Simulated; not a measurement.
# Tb2Cl2O4H4, PBE: a self-consistent calculation at fixed positions

Program: an electronic-structure code (development build), plane waves with its own PAW datasets. The cell matches entry 4315693 of the Crystallography Open Database, at 0.998 times its volume per atom.

## Input

Lengths are in Å, energies in eV and positions fractional. Keys for the starting density, mixing and convergence are left out.

```yaml
crystal:
  lattice:
    - [6.147253, 0.0, 0.0]
    - [0.0, 3.706098, 0.0]
    - [-2.306207, 0.0, 6.241851]
  atoms:
    - { symbol: Tb, position: [0.29844, 0.25, 0.1233] }
    - { symbol: Tb, position: [0.70156, 0.75, 0.8767] }
    - { symbol: Cl, position: [0.2416, 0.75, 0.4347] }
    - { symbol: Cl, position: [0.7584, 0.25, 0.5653] }
    - { symbol: O, position: [0.1009, 0.75, 0.9135] }
    - { symbol: O, position: [0.8991, 0.25, 0.0865] }
    - { symbol: H, position: [0.1189, 0.75, 0.773] }
    - { symbol: H, position: [0.8811, 0.25, 0.227] }
    - { symbol: O, position: [0.5619, 0.75, 0.1646] }
    - { symbol: O, position: [0.4381, 0.25, 0.8354] }
    - { symbol: H, position: [0.687, 0.75, 0.3042] }
    - { symbol: H, position: [0.313, 0.25, 0.6958] }
kpoints:
  mp_grid: { grid: [3, 5, 3], shift: [0.0, 0.0, 0.0] }
magnetization:
  spin_polarized: false
scf:
  occupations: { method: fermi_dirac }
  lower_state_search: "off"
hamiltonian:
  pseudopotentials: { kind: paw }
  xc: pbe
basis:
  ecutwfc: 420
```

## Result

- Free energy: -24382.4478 eV per cell, -2031.8707 eV per atom (its zero depends on the PAW datasets)
- Energy extrapolated to zero smearing: -24381.6477 eV per cell
- Valence electrons: 80
- k-points at the start of the run: 15
- Spin: not polarised

Electrons near each atom are the smooth valence density's integral over a sphere (radii in Å: Tb 1.40, Cl 1.28, O 0.95, H 0.66). The spheres may overlap, only waves up to 11 Å⁻¹ are summed, and the values aren't ionic charges.

| Atom | Electrons |
|---|---|
| Tb 1 | 16.78 |
| Tb 2 | 16.78 |
| Cl 3 | 6.24 |
| Cl 4 | 6.24 |
| O 5 | 5.86 |
| O 6 | 5.86 |
| H 7 | 1.02 |
| H 8 | 1.02 |
| O 9 | 5.85 |
| O 10 | 5.85 |
| H 11 | 1.02 |
| H 12 | 1.02 |

Long-wave Fourier components of the smooth valence density, as its integral over the cell times exp(-iG·r), in electrons:

| h k l | d, Å | Re | Im |
|---|---|---|---|
| 0 0 1 | 6.242 | 27.6 | 0.00 |
| 1 0 0 | 5.766 | -9.79 | 0.00 |
| 1 0 -1 | 5.235 | 11.5 | 0.00 |
| 1 0 1 | 3.651 | -16.6 | 0.00 |
| 1 0 -2 | 3.258 | 17.3 | 0.00 |
| 0 1 1 | 3.187 | -10.6 | 0.00 |
| 0 1 -1 | 3.187 | 10.6 | 0.00 |
| 0 0 2 | 3.121 | 3.71 | 0.00 |
| 1 1 0 | 3.118 | -13.5 | 0.00 |
| 1 -1 0 | 3.118 | 13.5 | 0.00 |
| 2 0 -1 | 3.051 | -9.63 | 0.00 |
| 1 1 -1 | 3.025 | -12.0 | 0.00 |
| 1 -1 -1 | 3.025 | 12.0 | 0.00 |
| 2 0 0 | 2.883 | -16.7 | 0.00 |

This state isn't known to be the ground state.
